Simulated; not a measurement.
# Co2, PBE: a self-consistent calculation at fixed positions

Program: an electronic-structure code (development build), plane waves with its own PAW datasets. The system is an isolated atom, molecule or cluster in a periodic box.

## Input

Lengths are in Å, energies in eV and positions fractional. Keys for the starting density, mixing and convergence are left out.

```yaml
crystal:
  lattice:
    - [13.836066, 0.0, 0.0]
    - [0.0, 10.127919, 0.0]
    - [0.0, 0.0, 8.525552]
  atoms:
    - { symbol: Co, position: [0.666392, 0.800285, 0.109369] }
    - { symbol: Co, position: [0.463777, 0.663177, 0.140362] }
kpoints:
  mp_grid: { grid: [1, 1, 1], shift: [0.0, 0.0, 0.0] }
magnetization:
  spin_polarized: false
scf:
  occupations: { method: cold, width: 0.2107 }
  lower_state_search: "off"
hamiltonian:
  pseudopotentials: { kind: paw }
  xc: pbe
basis:
  ecutwfc: 420
```

## Result

- Free energy: -10240.4137 eV per cell, -5120.2068 eV per atom (its zero depends on the PAW datasets)
- Energy extrapolated to zero smearing: -10240.3752 eV per cell
- Valence electrons: 34
- k-points at the start of the run: 1
- Spin: not polarised

Electrons near each atom are the smooth valence density's integral over a sphere (radii in Å: Co 1.39). The spheres may overlap, only waves up to 11 Å⁻¹ are summed, and the values aren't ionic charges.

| Atom | Electrons |
|---|---|
| Co 1 | 15.77 |
| Co 2 | 15.77 |

Long-wave Fourier components of the smooth valence density, as its integral over the cell times exp(-iG·r), in electrons:

| h k l | d, Å | Re | Im |
|---|---|---|---|
| 1 0 0 | 13.836 | -24.7 | 10.7 |
| 0 1 0 | 10.128 | -3.42 | 29.7 |
| 0 0 1 | 8.526 | 22.8 | -22.8 |
| 1 1 0 | 8.172 | -4.59 | -15.2 |
| 1 -1 0 | 8.172 | 15.8 | 27.4 |
| 1 0 1 | 7.258 | -10.1 | 25.5 |
| 1 0 -1 | 7.258 | -22.1 | -8.73 |
| 2 0 0 | 6.918 | 6.56 | -7.01 |
| 0 1 1 | 6.522 | 18.4 | 23.3 |
| 0 1 -1 | 6.522 | -21.3 | 16.9 |
| 1 1 1 | 5.900 | -15.6 | -8.34 |
| 1 1 -1 | 5.900 | 5.87 | -11.0 |
| 1 -1 1 | 5.900 | 29.7 | 7.97 |
| 1 -1 -1 | 5.900 | -7.61 | 28.5 |

This state isn't known to be the ground state.
